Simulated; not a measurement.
# F6Br2Sn4, r2SCAN: a self-consistent calculation at fixed positions

Program: an electronic-structure code (development build), plane waves with its own PAW datasets. The cell is a known structure type with other elements put in, then strained and with its atoms displaced. It was generated, and needn't be a real material.

## Input

Lengths are in Å, energies in eV and positions fractional. Keys for the starting density, mixing and convergence are left out.

```yaml
crystal:
  lattice:
    - [0.000527, 4.130189, 0.001773]
    - [6.37858, -2.06428, -0.002327]
    - [0.001993, -0.003789, -8.843772]
  atoms:
    - { symbol: F, position: [0.22139, 0.424015, 0.463482] }
    - { symbol: F, position: [0.794548, 0.58518, 0.959631] }
    - { symbol: F, position: [0.205695, 0.401436, 0.046818] }
    - { symbol: F, position: [0.777434, 0.564346, 0.538167] }
    - { symbol: Br, position: [0.023146, 0.031649, 0.753928] }
    - { symbol: Br, position: [0.007806, 0.984232, 0.243264] }
    - { symbol: F, position: [0.294728, 0.561782, 0.745505] }
    - { symbol: F, position: [0.707305, 0.415904, 0.246934] }
    - { symbol: Sn, position: [0.358588, 0.706774, 0.572099] }
    - { symbol: Sn, position: [0.613187, 0.284654, 0.072459] }
    - { symbol: Sn, position: [0.351314, 0.721645, 0.931335] }
    - { symbol: Sn, position: [0.668472, 0.271342, 0.429769] }
kpoints:
  mp_grid: { grid: [5, 3, 2], shift: [0.0, 0.0, 0.5] }
magnetization:
  spin_polarized: false
scf:
  occupations: { method: fermi_dirac }
  lower_state_search: "off"
hamiltonian:
  pseudopotentials: { kind: paw }
  xc: r2scan
basis:
  ecutwfc: 500
```

## Result

- Free energy: -34601.2128 eV per cell, -2883.4344 eV per atom (its zero depends on the PAW datasets)
- Energy extrapolated to zero smearing: -34601.2128 eV per cell
- Valence electrons: 112
- k-points at the start of the run: 15
- Spin: not polarised

Electrons near each atom are the smooth valence density's integral over a sphere (radii in Å: F 0.96, Br 1.40, Sn 1.40). The spheres may overlap, only waves up to 11 Å⁻¹ are summed, and the values aren't ionic charges.

| Atom | Electrons |
|---|---|
| F 1 | 6.81 |
| F 2 | 6.79 |
| F 3 | 6.79 |
| F 4 | 6.80 |
| Br 5 | 6.07 |
| Br 6 | 6.10 |
| F 7 | 6.94 |
| F 8 | 7.00 |
| Sn 9 | 12.69 |
| Sn 10 | 12.80 |
| Sn 11 | 12.25 |
| Sn 12 | 12.44 |

Long-wave Fourier components of the smooth valence density, as its integral over the cell times exp(-iG·r), in electrons:

| h k l | d, Å | Re | Im |
|---|---|---|---|
| 0 0 1 | 8.844 | 0.28 | -0.31 |
| 0 1 0 | 6.379 | -32.5 | -2.59 |
| 0 1 1 | 5.175 | -24.5 | -0.58 |
| 0 1 -1 | 5.172 | 27.3 | 1.19 |
| 0 0 2 | 4.422 | 26.4 | -1.79 |
| 1 0 0 | 3.930 | -13.7 | -1.31 |
| 1 -1 0 | 3.929 | -12.0 | 0.09 |
| 0 1 2 | 3.635 | -20.5 | 2.63 |
| 0 1 -2 | 3.633 | -18.6 | -1.52 |
| 1 0 -1 | 3.592 | -18.6 | -1.77 |
| 1 -1 -1 | 3.592 | 20.8 | -4.10 |
| 1 0 1 | 3.590 | 17.6 | -1.80 |
| 1 -1 1 | 3.589 | -16.1 | -2.62 |
| 0 2 0 | 3.189 | -6.68 | -0.29 |

This state isn't known to be the ground state.
